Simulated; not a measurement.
# Sb2Se4Cd, PBE: a self-consistent calculation at fixed positions

Program: an electronic-structure code (development build), plane waves with its own PAW datasets. The cell is a known structure type with other elements put in, then strained and with its atoms displaced. It was generated, and needn't be a real material.

## Input

Lengths are in Å, energies in eV and positions fractional. Keys for the starting density, mixing and convergence are left out.

```yaml
crystal:
  lattice:
    - [0.009548, 5.648977, -0.09131]
    - [5.578982, 0.009548, 0.03529]
    - [2.760129, 2.917588, -5.401755]
  atoms:
    - { symbol: Sb, position: [0.735982, 0.234882, 0.497759] }
    - { symbol: Se, position: [0.372955, 0.41972, 0.739196] }
    - { symbol: Se, position: [0.593778, 0.124496, 0.260767] }
    - { symbol: Se, position: [0.902833, 0.861142, 0.712281] }
    - { symbol: Se, position: [0.147307, 0.617039, 0.303966] }
    - { symbol: Sb, position: [0.500973, 0.519426, 0.997455] }
    - { symbol: Cd, position: [0.993359, 0.992567, 0.008885] }
kpoints:
  mp_grid: { grid: [4, 4, 4], shift: [0.0, 0.0, 0.0] }
magnetization:
  spin_polarized: false
scf:
  occupations: { method: fermi_dirac, width: 0.037 }
  lower_state_search: "off"
hamiltonian:
  pseudopotentials: { kind: paw }
  xc: pbe
basis:
  ecutwfc: 420
```

## Result

- Free energy: -43095.5017 eV per cell, -6156.5002 eV per atom (its zero depends on the PAW datasets)
- Energy extrapolated to zero smearing: -43095.4925 eV per cell
- Valence electrons: 114
- k-points at the start of the run: 36
- Spin: not polarised

Electrons near each atom are the smooth valence density's integral over a sphere (radii in Å: Sb 1.40, Se 1.40, Cd 1.40). The spheres may overlap, only waves up to 11 Å⁻¹ are summed, and the values aren't ionic charges.

| Atom | Electrons |
|---|---|
| Sb 1 | 13.40 |
| Se 2 | 15.26 |
| Se 3 | 15.39 |
| Se 4 | 15.28 |
| Se 5 | 15.19 |
| Sb 6 | 13.51 |
| Cd 7 | 18.87 |

Long-wave Fourier components of the smooth valence density, as its integral over the cell times exp(-iG·r), in electrons:

| h k l | d, Å | Re | Im |
|---|---|---|---|
| 0 0 1 | 5.371 | 7.45 | -0.53 |
| 1 0 1 | 5.067 | 1.74 | -5.35 |
| 0 1 0 | 4.977 | 2.61 | -6.20 |
| 1 0 0 | 4.932 | 2.49 | 7.29 |
| 0 1 1 | 4.925 | 0.74 | 4.95 |
| 1 1 1 | 3.976 | 14.8 | -5.74 |
| 1 -1 0 | 3.961 | 14.9 | 1.59 |
| 1 -1 1 | 3.238 | 33.3 | 43.8 |
| 1 1 2 | 3.217 | 28.0 | -40.7 |
| 1 1 0 | 3.175 | 34.9 | 46.2 |
| 1 -1 -1 | 3.140 | 33.8 | -41.4 |
| 1 0 2 | 3.070 | 13.6 | 10.6 |
| 0 1 -1 | 3.031 | 8.75 | 10.7 |
| 0 1 2 | 2.996 | 7.11 | -15.1 |

This state isn't known to be the ground state.
